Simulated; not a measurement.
# Se2IRb, r2SCAN: a self-consistent calculation at fixed positions

Program: an electronic-structure code (development build), plane waves with its own PAW datasets. The cell is a known structure type with other elements put in, at an estimated volume. It was generated, and needn't be a real material.

## Input

Lengths are in Å, energies in eV and positions fractional. Keys for the starting density, mixing and convergence are left out.

```yaml
crystal:
  lattice:
    - [4.624842, 0.0, 0.0]
    - [-2.312421, 4.005232, 0.0]
    - [0.0, -2.670151, 8.248517]
  atoms:
    - { symbol: Se, position: [0.2351, 0.4702, 0.7053] }
    - { symbol: Se, position: [0.7649, 0.5298, 0.2947] }
    - { symbol: I, position: [0.5, 0.0, 0.5] }
    - { symbol: Rb, position: [0.0, 0.0, 0.0] }
kpoints:
  mp_grid: { grid: [5, 5, 3], shift: [0.0, 0.5, 0.0] }
magnetization:
  spin_polarized: false
scf:
  occupations: { method: cold, width: 0.0889 }
  lower_state_search: "off"
hamiltonian:
  pseudopotentials: { kind: paw }
  xc: r2scan
basis:
  ecutwfc: 500
```

## Result

- Free energy: -21762.1374 eV per cell, -5440.5343 eV per atom (its zero depends on the PAW datasets)
- Energy extrapolated to zero smearing: -21762.1355 eV per cell
- Valence electrons: 58
- k-points at the start of the run: 24
- Spin: not polarised

Electrons near each atom are the smooth valence density's integral over a sphere (radii in Å: Se 1.40, I 1.40, Rb 1.40). The spheres may overlap, only waves up to 11 Å⁻¹ are summed, and the values aren't ionic charges.

| Atom | Electrons |
|---|---|
| Se 1 | 14.74 |
| Se 2 | 14.74 |
| I 3 | 14.77 |
| Rb 4 | 7.42 |

Long-wave Fourier components of the smooth valence density, as its integral over the cell times exp(-iG·r), in electrons:

| h k l | d, Å | Re | Im |
|---|---|---|---|
| 0 0 1 | 8.248 | -16.2 | 0.00 |
| 0 0 2 | 4.124 | -3.71 | 0.00 |
| 1 0 0 | 3.954 | -4.28 | 0.00 |
| 1 -1 0 | 3.954 | -4.28 | 0.00 |
| 0 1 -1 | 3.954 | -4.29 | 0.00 |
| 1 0 -1 | 3.811 | -7.18 | 0.00 |
| 1 -1 1 | 3.811 | -7.18 | 0.00 |
| 0 1 0 | 3.811 | -7.17 | 0.00 |
| 0 1 -2 | 3.362 | 37.4 | 0.00 |
| 1 0 1 | 3.362 | 37.4 | 0.00 |
| 1 -1 -1 | 3.362 | 37.4 | 0.00 |
| 1 0 -2 | 3.113 | 4.06 | 0.00 |
| 1 -1 2 | 3.113 | 4.06 | 0.00 |
| 0 1 1 | 3.113 | 4.03 | 0.00 |

This state isn't known to be the ground state.
